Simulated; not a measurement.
# K2Au4O8, PBE: a self-consistent calculation at fixed positions

Program: an electronic-structure code (development build), plane waves with its own PAW datasets. The cell is a known structure type with other elements put in, then strained and with its atoms displaced. It was generated, and needn't be a real material.

## Input

Lengths are in Å, energies in eV and positions fractional. Keys for the starting density, mixing and convergence are left out.

```yaml
crystal:
  lattice:
    - [-0.016285, 6.187348, -0.016727]
    - [6.228313, -0.016285, -0.032789]
    - [3.132153, 3.098866, -4.947926]
  atoms:
    - { symbol: K, position: [0.363628, 0.063566, 0.776426] }
    - { symbol: K, position: [0.646108, 0.888155, 0.229762] }
    - { symbol: Au, position: [0.469017, 0.475961, 0.032621] }
    - { symbol: Au, position: [0.972143, 0.476414, 0.516941] }
    - { symbol: Au, position: [0.978964, 0.524938, 0.029302] }
    - { symbol: Au, position: [0.980521, 0.991481, 0.507312] }
    - { symbol: O, position: [0.26877, 0.444057, 0.41518] }
    - { symbol: O, position: [0.977411, 0.33158, 0.812338] }
    - { symbol: O, position: [0.849925, 0.170483, 0.347031] }
    - { symbol: O, position: [0.723019, 0.885435, 0.798223] }
    - { symbol: O, position: [0.611578, 0.476968, 0.696295] }
    - { symbol: O, position: [0.017956, 0.669587, 0.176478] }
    - { symbol: O, position: [0.177198, 0.799003, 0.636888] }
    - { symbol: O, position: [0.404977, 0.218753, 0.053794] }
kpoints:
  mp_grid: { grid: [4, 4, 4], shift: [0.5, 0.5, 0.5] }
magnetization:
  spin_polarized: false
scf:
  occupations: { method: fermi_dirac }
  lower_state_search: "off"
hamiltonian:
  pseudopotentials: { kind: paw }
  xc: pbe
basis:
  ecutwfc: 420
```

## Result

- Free energy: -60184.3310 eV per cell, -4298.8808 eV per atom (its zero depends on the PAW datasets)
- Energy extrapolated to zero smearing: -60184.2045 eV per cell
- Valence electrons: 142
- k-points at the start of the run: 32
- Spin: not polarised

Electrons near each atom are the smooth valence density's integral over a sphere (radii in Å: K 1.40, Au 1.40, O 0.95). The spheres may overlap, only waves up to 11 Å⁻¹ are summed, and the values aren't ionic charges.

| Atom | Electrons |
|---|---|
| K 1 | 7.96 |
| K 2 | 7.92 |
| Au 3 | 19.09 |
| Au 4 | 19.65 |
| Au 5 | 18.74 |
| Au 6 | 19.86 |
| O 7 | 5.87 |
| O 8 | 5.79 |
| O 9 | 6.03 |
| O 10 | 6.02 |
| O 11 | 5.66 |
| O 12 | 6.04 |
| O 13 | 5.70 |
| O 14 | 6.06 |

Long-wave Fourier components of the smooth valence density, as its integral over the cell times exp(-iG·r), in electrons:

| h k l | d, Å | Re | Im |
|---|---|---|---|
| 0 1 1 | 5.289 | -22.6 | 5.54 |
| 1 0 1 | 5.252 | -29.4 | -4.05 |
| 0 1 0 | 5.238 | -25.4 | -3.53 |
| 1 0 0 | 5.226 | 28.6 | 4.05 |
| 0 0 1 | 4.923 | -0.29 | 1.96 |
| 1 -1 0 | 4.401 | -2.87 | -1.14 |
| 1 1 1 | 4.378 | 0.28 | 9.56 |
| 1 1 2 | 3.290 | 11.3 | 5.86 |
| 1 -1 -1 | 3.287 | -8.43 | -8.85 |
| 1 -1 1 | 3.275 | 9.95 | -10.0 |
| 1 1 0 | 3.253 | -8.74 | 9.86 |
| 0 2 1 | 3.114 | -14.5 | -4.26 |
| 2 0 1 | 3.094 | 11.6 | 0.05 |
| 0 1 2 | 2.916 | -16.0 | 4.69 |

This state isn't known to be the ground state.
